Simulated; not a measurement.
# CsHgO9, LDA: a self-consistent calculation at fixed positions

Program: an electronic-structure code (development build), plane waves with its own PAW datasets. The cell is a known structure type with other elements put in, at an estimated volume, with no exact symmetry. It was generated, and needn't be a real material.

## Input

Lengths are in Å, energies in eV and positions fractional. Keys for the starting density, mixing and convergence are left out.

```yaml
crystal:
  lattice:
    - [5.21391974, 0.03287645, 0.03806293]
    - [0.03287645, 5.36992559, -0.07947581]
    - [0.03806293, -0.07947581, 5.30818919]
  atoms:
    - { symbol: Cs, position: [0.998324, 0.001303, 0.998519] }
    - { symbol: Hg, position: [0.501337, 0.492608, 0.493133] }
    - { symbol: O, position: [0.997465, 0.50043, 0.502473] }
    - { symbol: O, position: [0.50119, 0.999026, 0.493534] }
    - { symbol: O, position: [0.501275, 0.501762, 0.995597] }
    - { symbol: O, position: [0.000314, 0.242006, 0.502378] }
    - { symbol: O, position: [0.003398, 0.757902, 0.501055] }
    - { symbol: O, position: [0.505426, 0.004351, 0.240054] }
    - { symbol: O, position: [0.495285, 0.008947, 0.765788] }
    - { symbol: O, position: [0.246016, 0.503075, 0.005551] }
    - { symbol: O, position: [0.749338, 0.503213, 0.995401] }
kpoints:
  mp_grid: { grid: [4, 4, 4], shift: [0.0, 0.5, 0.0] }
magnetization:
  spin_polarized: false
scf:
  occupations: { method: fermi_dirac }
  lower_state_search: "off"
hamiltonian:
  pseudopotentials: { kind: paw }
  xc: lda
basis:
  ecutwfc: 420
```

## Result

- Free energy: -23990.2242 eV per cell, -2180.9295 eV per atom (its zero depends on the PAW datasets)
- Energy extrapolated to zero smearing: -23989.8773 eV per cell
- Valence electrons: 83
- k-points at the start of the run: 32
- Spin: not polarised

Electrons near each atom are the smooth valence density's integral over a sphere (radii in Å: Cs 1.40, Hg 1.40, O 0.95). The spheres may overlap, only waves up to 11 Å⁻¹ are summed, and the values aren't ionic charges.

| Atom | Electrons |
|---|---|
| Cs 1 | 6.71 |
| Hg 2 | 18.45 |
| O 3 | 5.82 |
| O 4 | 5.80 |
| O 5 | 6.06 |
| O 6 | 5.53 |
| O 7 | 5.54 |
| O 8 | 5.61 |
| O 9 | 5.45 |
| O 10 | 5.62 |
| O 11 | 5.71 |

Long-wave Fourier components of the smooth valence density, as its integral over the cell times exp(-iG·r), in electrons:

| h k l | d, Å | Re | Im |
|---|---|---|---|
| 0 1 0 | 5.368 | -15.4 | -0.97 |
| 0 0 1 | 5.306 | -15.2 | -0.56 |
| 1 0 0 | 5.213 | -15.9 | 0.26 |
| 0 1 -1 | 3.831 | 4.97 | 0.47 |
| 1 1 0 | 3.764 | 5.05 | 0.82 |
| 1 0 1 | 3.746 | 3.93 | 0.82 |
| 0 1 1 | 3.718 | 5.05 | 1.08 |
| 1 -1 0 | 3.716 | 4.78 | -1.11 |
| 1 0 -1 | 3.692 | 3.82 | -0.92 |
| 1 -1 1 | 3.090 | 2.43 | 0.48 |
| 1 1 -1 | 3.085 | 1.13 | -0.13 |
| 1 1 1 | 3.055 | 2.08 | -0.72 |
| 1 -1 -1 | 3.000 | 1.11 | 0.98 |
| 0 2 0 | 2.684 | 32.6 | 0.02 |

This state isn't known to be the ground state.
